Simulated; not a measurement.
# K2P2Ta2, PBE: a self-consistent calculation at fixed positions

Program: an electronic-structure code (development build), plane waves with its own PAW datasets. The cell is a known structure type with other elements put in, at an estimated volume. It was generated, and needn't be a real material.

## Input

Lengths are in Å, energies in eV and positions fractional. Keys for the starting density, mixing and convergence are left out.

```yaml
crystal:
  lattice:
    - [4.537294, 0.0, 0.0]
    - [0.0, 4.537294, 0.0]
    - [0.0, 0.0, 7.960113]
  atoms:
    - { symbol: K, position: [0.0, 0.5, 0.656] }
    - { symbol: K, position: [0.5, 0.0, 0.344] }
    - { symbol: P, position: [0.0, 0.5, 0.196] }
    - { symbol: P, position: [0.5, 0.0, 0.804] }
    - { symbol: Ta, position: [0.0, 0.0, 0.0] }
    - { symbol: Ta, position: [0.5, 0.5, 0.0] }
kpoints:
  mp_grid: { grid: [4, 4, 3], shift: [0.0, 0.0, 0.0] }
magnetization:
  spin_polarized: false
scf:
  occupations: { method: methfessel_paxton, width: 0.0329 }
  lower_state_search: "off"
hamiltonian:
  pseudopotentials: { kind: paw }
  xc: pbe
basis:
  ecutwfc: 420
```

## Result

- Free energy: -24451.8948 eV per cell, -4075.3158 eV per atom (its zero depends on the PAW datasets)
- Energy extrapolated to zero smearing: -24451.8946 eV per cell
- Valence electrons: 54
- k-points at the start of the run: 12
- Spin: not polarised

Electrons near each atom are the smooth valence density's integral over a sphere (radii in Å: K 1.40, P 1.39, Ta 1.40). The spheres may overlap, only waves up to 11 Å⁻¹ are summed, and the values aren't ionic charges.

| Atom | Electrons |
|---|---|
| K 1 | 7.87 |
| K 2 | 7.87 |
| P 3 | 4.45 |
| P 4 | 4.45 |
| Ta 5 | 10.93 |
| Ta 6 | 10.93 |

Long-wave Fourier components of the smooth valence density, as its integral over the cell times exp(-iG·r), in electrons:

| h k l | d, Å | Re | Im |
|---|---|---|---|
| 0 0 1 | 7.960 | 17.4 | 0.00 |
| 0 0 2 | 3.980 | 7.73 | 0.00 |
| 0 1 1 | 3.942 | 0.00 | -4.91 |
| 0 1 -1 | 3.942 | 0.00 | 4.91 |
| 1 0 1 | 3.942 | 0.00 | 4.91 |
| 1 0 -1 | 3.942 | 0.00 | -4.91 |
| 1 1 0 | 3.208 | -1.00 | 0.00 |
| 1 -1 0 | 3.208 | -1.00 | 0.00 |
| 0 1 2 | 2.992 | 0.00 | 11.4 |
| 0 1 -2 | 2.992 | 0.00 | -11.4 |
| 1 0 2 | 2.992 | 0.00 | -11.4 |
| 1 0 -2 | 2.992 | 0.00 | 11.4 |
| 1 1 1 | 2.976 | 17.3 | 0.00 |
| 1 1 -1 | 2.976 | 17.3 | 0.00 |

This state isn't known to be the ground state.
